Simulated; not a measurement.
# Sr2F12Pb2, r2SCAN: a self-consistent calculation at fixed positions

Program: an electronic-structure code (development build), plane waves with its own PAW datasets. The cell is disordered. It was generated, and needn't be a real material.

## Input

Lengths are in Å, energies in eV and positions fractional. Keys for the starting density, mixing and convergence are left out.

```yaml
crystal:
  lattice:
    - [5.505266, 0.791224, 0.374512]
    - [-1.886926, 7.312213, 0.473042]
    - [0.32105, -1.207491, 6.542244]
  atoms:
    - { symbol: Sr, position: [0.091324, 0.479207, 0.520828] }
    - { symbol: Sr, position: [0.37733, 0.982464, 0.53452] }
    - { symbol: F, position: [0.789587, 0.632347, 0.88382] }
    - { symbol: F, position: [0.803505, 0.817207, 0.706761] }
    - { symbol: F, position: [0.288898, 0.486797, 0.919745] }
    - { symbol: F, position: [0.501592, 0.105785, 0.131317] }
    - { symbol: F, position: [0.573116, 0.740121, 0.18875] }
    - { symbol: F, position: [0.384848, 0.331757, 0.10029] }
    - { symbol: F, position: [0.640935, 0.294429, 0.372997] }
    - { symbol: F, position: [0.206562, 0.142107, 0.938081] }
    - { symbol: F, position: [0.605803, 0.618466, 0.569254] }
    - { symbol: F, position: [0.81684, 0.764599, 0.386629] }
    - { symbol: F, position: [0.680452, 0.013653, 0.886175] }
    - { symbol: F, position: [0.563485, 0.50949, 0.279803] }
    - { symbol: Pb, position: [0.853922, 0.336984, 0.017197] }
    - { symbol: Pb, position: [0.199648, 0.817328, 0.021113] }
kpoints:
  mp_grid: { grid: [3, 3, 3], shift: [0.0, 0.5, 0.5] }
magnetization:
  spin_polarized: false
scf:
  occupations: { method: fermi_dirac }
  lower_state_search: "off"
hamiltonian:
  pseudopotentials: { kind: paw }
  xc: r2scan
basis:
  ecutwfc: 500
```

## Result

- Free energy: -40654.3848 eV per cell, -2540.8991 eV per atom (its zero depends on the PAW datasets)
- Energy extrapolated to zero smearing: -40654.1770 eV per cell
- Valence electrons: 132
- k-points at the start of the run: 14
- Spin: not polarised

Electrons near each atom are the smooth valence density's integral over a sphere (radii in Å: Sr 1.40, F 0.96, Pb 1.40). The spheres may overlap, only waves up to 11 Å⁻¹ are summed, and the values aren't ionic charges.

| Atom | Electrons |
|---|---|
| Sr 1 | 7.82 |
| Sr 2 | 7.82 |
| F 3 | 6.63 |
| F 4 | 6.53 |
| F 5 | 6.64 |
| F 6 | 6.62 |
| F 7 | 6.58 |
| F 8 | 6.56 |
| F 9 | 6.66 |
| F 10 | 6.66 |
| F 11 | 6.57 |
| F 12 | 6.59 |
| F 13 | 6.57 |
| F 14 | 6.53 |
| Pb 15 | 11.68 |
| Pb 16 | 11.66 |

Long-wave Fourier components of the smooth valence density, as the integral over the cell of the density times exp(-iG·r), in electrons:

| h k l | d, Å | Re | Im |
|---|---|---|---|
| 0 1 0 | 7.473 | -10.4 | 7.40 |
| 0 0 1 | 6.589 | 23.9 | -6.98 |
| 1 0 0 | 5.528 | -18.1 | 11.7 |
| 0 1 -1 | 5.258 | 13.2 | -18.8 |
| 0 1 1 | 4.676 | -2.96 | -5.87 |
| 1 -1 0 | 4.661 | 5.64 | -10.7 |
| 1 0 1 | 4.402 | 4.50 | 5.62 |
| 1 1 0 | 4.255 | -13.0 | -2.92 |
| 1 0 -1 | 4.085 | 2.17 | -28.7 |
| 1 -1 1 | 4.078 | -16.5 | 3.05 |
| 0 2 0 | 3.736 | -4.87 | 5.98 |
| 1 1 -1 | 3.589 | 8.90 | 13.0 |
| 1 -1 -1 | 3.580 | 1.66 | -2.08 |
| 1 1 1 | 3.560 | 3.85 | -10.3 |

This state isn't known to be the ground state.
